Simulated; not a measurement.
# Se2Cu3ClO6, PBE: a self-consistent calculation at fixed positions

Program: an electronic-structure code (development build), plane waves with its own PAW datasets. The cell is a crystal's, with a point defect. It was generated, and needn't be a real material.

## Input

Lengths are in Å, energies in eV and positions fractional. Keys for the starting density, mixing and convergence are left out.

```yaml
crystal:
  lattice:
    - [4.364864, 3.171453, -0.026566]
    - [4.282565, -3.053185, -0.057569]
    - [2.605671, -0.000756, -7.128811]
  atoms:
    - { symbol: Se, position: [0.852479, 0.853841, 0.724253] }
    - { symbol: Se, position: [0.158493, 0.158577, 0.250371] }
    - { symbol: Cu, position: [0.008009, 0.002311, 0.0016] }
    - { symbol: Cu, position: [0.441816, 0.439613, 0.805127] }
    - { symbol: Cu, position: [0.566534, 0.545995, 0.190795] }
    - { symbol: Cl, position: [0.702356, 0.692942, 0.375468] }
    - { symbol: O, position: [0.718198, 0.098135, 0.842999] }
    - { symbol: O, position: [0.886267, 0.281766, 0.149889] }
    - { symbol: O, position: [0.265372, 0.881859, 0.154394] }
    - { symbol: O, position: [0.098274, 0.75842, 0.84504] }
    - { symbol: O, position: [0.351098, 0.370047, 0.139527] }
    - { symbol: O, position: [0.620978, 0.647064, 0.87342] }
kpoints:
  mp_grid: { grid: [4, 4, 3], shift: [0.5, 0.5, 0.5] }
magnetization:
  spin_polarized: false
scf:
  occupations: { method: fermi_dirac }
  lower_state_search: "off"
hamiltonian:
  pseudopotentials: { kind: paw }
  xc: pbe
basis:
  ecutwfc: 420
```

## Result

- Free energy: -35288.3183 eV per cell, -2940.6932 eV per atom (its zero depends on the PAW datasets)
- Energy extrapolated to zero smearing: -35288.2317 eV per cell
- Valence electrons: 132
- k-points at the start of the run: 24
- Spin: not polarised

Electrons near each atom are the smooth valence density's integral over a sphere (radii in Å: Se 1.40, Cu 1.40, Cl 1.28, O 0.95). The spheres may overlap, only waves up to 11 Å⁻¹ are summed, and the values aren't ionic charges.

| Atom | Electrons |
|---|---|
| Se 1 | 16.70 |
| Se 2 | 17.10 |
| Cu 3 | 19.13 |
| Cu 4 | 18.62 |
| Cu 5 | 19.24 |
| Cl 6 | 6.25 |
| O 7 | 5.85 |
| O 8 | 5.83 |
| O 9 | 5.83 |
| O 10 | 5.82 |
| O 11 | 5.84 |
| O 12 | 5.65 |

Long-wave Fourier components of the smooth valence density, as its integral over the cell times exp(-iG·r), in electrons:

| h k l | d, Å | Re | Im |
|---|---|---|---|
| 0 0 1 | 7.103 | 44.3 | -4.79 |
| 1 0 0 | 5.003 | -1.01 | 4.47 |
| 0 1 0 | 4.865 | -1.01 | 3.89 |
| 1 0 1 | 4.565 | -10.2 | -4.99 |
| 0 1 1 | 4.502 | -11.3 | -0.86 |
| 1 1 1 | 4.211 | -19.2 | 2.99 |
| 1 1 0 | 4.045 | 37.3 | -2.90 |
| 1 0 -1 | 3.738 | 18.3 | -5.38 |
| 0 1 -1 | 3.656 | 19.8 | -8.01 |
| 0 0 2 | 3.551 | -38.3 | -0.12 |
| 1 1 2 | 3.309 | -10.5 | -6.15 |
| 1 0 2 | 3.233 | 18.8 | -3.76 |
| 0 1 2 | 3.227 | 17.4 | 0.80 |
| 1 -1 0 | 3.111 | 65.7 | -2.50 |

This state isn't known to be the ground state.
